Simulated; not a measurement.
# SrSb2O6, B3LYP: a self-consistent calculation at fixed positions

Program: an electronic-structure code (development build), plane waves with its own PAW datasets. The cell is a known structure type with other elements put in, at an estimated volume. It was generated, and needn't be a real material.

## Input

Lengths are in Å, energies in eV and positions fractional. Keys for the starting density, mixing and convergence are left out.

```yaml
crystal:
  lattice:
    - [2.642396, 4.576761, 0.0]
    - [-2.642396, 4.576761, 0.0]
    - [0.0, 0.0, 5.739772]
  atoms:
    - { symbol: Sr, position: [0.0, 0.0, 0.0] }
    - { symbol: Sb, position: [0.33333, 0.33334, 0.5] }
    - { symbol: Sb, position: [0.66667, 0.66666, 0.5] }
    - { symbol: O, position: [0.3875, 0.6125, 0.3159] }
    - { symbol: O, position: [0.0, 0.3875, 0.3159] }
    - { symbol: O, position: [0.6125, 0.0, 0.3159] }
    - { symbol: O, position: [0.0, 0.6125, 0.6841] }
    - { symbol: O, position: [0.6125, 0.3875, 0.6841] }
    - { symbol: O, position: [0.3875, 0.0, 0.6841] }
kpoints:
  mp_grid: { grid: [2, 2, 2], shift: [0, 0, 0] }
magnetization:
  spin_polarized: false
scf:
  occupations: { method: fermi_dirac }
hamiltonian:
  pseudopotentials: { kind: paw }
  xc: b3lyp
basis:
  ecutwfc: 420
```

## Result

The hybrid ran on the mesh above. Its free energy and density were then corrected to a 4×4×3 mesh, by adding the change that a BLYP run showed between the two meshes.

- Free energy: -19972.3528 eV per cell, -2219.1503 eV per atom (its zero depends on the PAW datasets)
- Valence electrons: 76
- k-points at the start of the run: 4
- Spin: not polarised

Electrons near each atom are the smooth valence density's integral over a sphere (radii in Å: Sr 1.40, Sb 1.40, O 0.95). The spheres may overlap, only waves up to 11 Å⁻¹ are summed, and the values aren't ionic charges.

| Atom | Electrons |
|---|---|
| Sr 1 | 7.88 |
| Sb 2 | 14.26 |
| Sb 3 | 14.26 |
| O 4 | 5.85 |
| O 5 | 5.85 |
| O 6 | 5.85 |
| O 7 | 5.85 |
| O 8 | 5.85 |
| O 9 | 5.85 |

Long-wave Fourier components of the smooth valence density, as its integral over the cell times exp(-iG·r), in electrons:

| h k l | d, Å | Re | Im |
|---|---|---|---|
| 0 0 1 | 5.740 | -30.7 | 0.00 |
| 0 1 0 | 4.577 | -10.2 | 0.00 |
| 1 0 0 | 4.577 | -10.2 | 0.00 |
| 1 1 0 | 4.577 | -10.2 | 0.00 |
| 0 1 1 | 3.578 | 17.4 | 0.00 |
| 0 1 -1 | 3.578 | 17.4 | 0.00 |
| 1 0 1 | 3.578 | 17.4 | 0.00 |
| 1 0 -1 | 3.578 | 17.4 | 0.00 |
| 1 1 1 | 3.578 | 17.4 | 0.00 |
| 1 1 -1 | 3.578 | 17.4 | 0.00 |
| 0 0 2 | 2.870 | 3.23 | 0.00 |
| 1 2 0 | 2.642 | 8.23 | 0.00 |
| 1 -1 0 | 2.642 | 8.23 | 0.00 |
| 2 1 0 | 2.642 | 8.23 | 0.00 |

This state isn't known to be the ground state.
